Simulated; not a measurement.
# Li3CeSm2, PBE: a self-consistent calculation at fixed positions

Program: an electronic-structure code (development build), plane waves with its own PAW datasets. The cell is a known structure type with other elements put in, at an estimated volume. It was generated, and needn't be a real material.

## Input

Lengths are in Å, energies in eV and positions fractional. Keys for the starting density, mixing and convergence are left out.

```yaml
crystal:
  lattice:
    - [4.70433193, 0.0, 0.0]
    - [-2.35216647, 4.07407569, 0.0]
    - [0.0, 0.0, 7.54844652]
  atoms:
    - { symbol: Li, position: [0.3333, 0.6667, 0.646] }
    - { symbol: Li, position: [0.6667, 0.3333, 0.354] }
    - { symbol: Li, position: [0.0, 0.0, 0.5] }
    - { symbol: Ce, position: [0.0, 0.0, 0.0], spin: 3.99 }
    - { symbol: Sm, position: [0.3333, 0.6667, 0.25575], spin: 1.93 }
    - { symbol: Sm, position: [0.6667, 0.3333, 0.74425], spin: 1.93 }
kpoints:
  mp_grid: { grid: [5, 5, 3], shift: [0.0, 0.0, 0.5] }
magnetization:
  spin_polarized: true
scf:
  occupations: { method: fermi_dirac }
  lower_state_search: "off"
hamiltonian:
  pseudopotentials: { kind: paw }
  xc: pbe
basis:
  ecutwfc: 420
```

## Result

- Free energy: -23676.6751 eV per cell, -3946.1125 eV per atom (its zero depends on the PAW datasets)
- Valence electrons: 53
- Spin: collinear
- Total spin moment of the cell: about 15.1 μB

Electrons near each atom are the smooth valence density's integral over a sphere (radii in Å: Li 1.40, Ce 1.40, Sm 1.40). The spheres may overlap, only waves up to 11 Å⁻¹ are summed, and the values aren't ionic charges. The spin moments are the program's own, from other spheres that don't overlap.

| Atom | Electrons | Spin moment, μB |
|---|---|---|
| Li 1 | 2.81 | 0.16 |
| Li 2 | 2.81 | 0.16 |
| Li 3 | 2.72 | 0.11 |
| Ce 4 | 9.43 | 1.33 |
| Sm 5 | 13.86 | 5.78 |
| Sm 6 | 13.86 | 5.78 |

Long-wave Fourier components of the smooth valence density, as its integral over the cell times exp(-iG·r), in electrons:

| h k l | d, Å | Re | Im |
|---|---|---|---|
| 0 0 1 | 7.548 | 3.08 | 0.00 |
| 1 0 0 | 4.074 | -4.19 | 0.00 |
| 0 1 0 | 4.074 | -4.19 | 0.00 |
| 1 -1 0 | 4.074 | -4.21 | 0.00 |
| 0 0 2 | 3.774 | -13.7 | 0.00 |
| 0 1 1 | 3.585 | 20.1 | 0.00 |
| 0 1 -1 | 3.585 | -9.29 | 0.00 |
| 1 0 1 | 3.585 | -9.29 | 0.00 |
| 1 0 -1 | 3.585 | 20.1 | 0.00 |
| 1 -1 1 | 3.585 | 20.1 | 0.00 |
| 1 -1 -1 | 3.585 | -9.29 | 0.00 |
| 0 1 2 | 2.769 | 16.0 | 0.00 |
| 0 1 -2 | 2.769 | 12.3 | 0.00 |
| 1 0 2 | 2.769 | 12.3 | 0.00 |

This state isn't known to be the ground state. An open f shell has many self-consistent states, and a run often ends in a higher one.
